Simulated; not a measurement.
# SBa, r2SCAN: a self-consistent calculation at fixed positions

Program: an electronic-structure code (development build), plane waves with its own PAW datasets. The system is an isolated atom, molecule or cluster in a periodic box.

## Input

Lengths are in Å, energies in eV and positions fractional. Keys for the starting density, mixing and convergence are left out.

```yaml
crystal:
  lattice:
    - [12.210254, 0.0, 0.0]
    - [0.0, 11.930381, 0.0]
    - [0.0, 0.0, 9.675622]
  atoms:
    - { symbol: S, position: [0.381856, 0.157091, 0.41028] }
    - { symbol: Ba, position: [0.624853, 0.992821, 0.37137] }
kpoints:
  mp_grid: { grid: [1, 1, 1], shift: [0.0, 0.0, 0.0] }
magnetization:
  spin_polarized: false
scf:
  occupations: { method: fermi_dirac }
  lower_state_search: "off"
hamiltonian:
  pseudopotentials: { kind: paw }
  xc: r2scan
basis:
  ecutwfc: 500
```

## Result

- Free energy: -6867.7759 eV per cell, -3433.8879 eV per atom (its zero depends on the PAW datasets)
- Energy extrapolated to zero smearing: -6867.6802 eV per cell
- Valence electrons: 16
- k-points at the start of the run: 1
- Spin: not polarised

Electrons near each atom are the smooth valence density's integral over a sphere (radii in Å: S 1.32, Ba 1.40). The spheres may overlap, only waves up to 11 Å⁻¹ are summed, and the values aren't ionic charges.

| Atom | Electrons |
|---|---|
| S 1 | 4.94 |
| Ba 2 | 7.25 |

Long-wave Fourier components of the smooth valence density, as its integral over the cell times exp(-iG·r), in electrons:

| h k l | d, Å | Re | Im |
|---|---|---|---|
| 1 0 0 | 12.210 | -10.8 | 1.68 |
| 0 1 0 | 11.930 | 12.0 | -4.93 |
| 0 0 1 | 9.676 | -10.9 | -9.22 |
| 1 1 0 | 8.533 | -11.7 | 6.86 |
| 1 -1 0 | 8.533 | -4.45 | -0.26 |
| 1 0 1 | 7.583 | 9.24 | 5.76 |
| 1 0 -1 | 7.583 | 5.57 | -6.67 |
| 0 1 1 | 7.515 | -10.3 | -3.43 |
| 0 1 -1 | 7.515 | -5.69 | 11.1 |
| 1 1 1 | 6.400 | 12.4 | 2.19 |
| 1 1 -1 | 6.400 | 3.89 | -11.2 |
| 1 -1 1 | 6.400 | 3.60 | 4.01 |
| 1 -1 -1 | 6.400 | 1.82 | -2.07 |
| 2 0 0 | 6.105 | 0.62 | -1.61 |

This state isn't known to be the ground state.
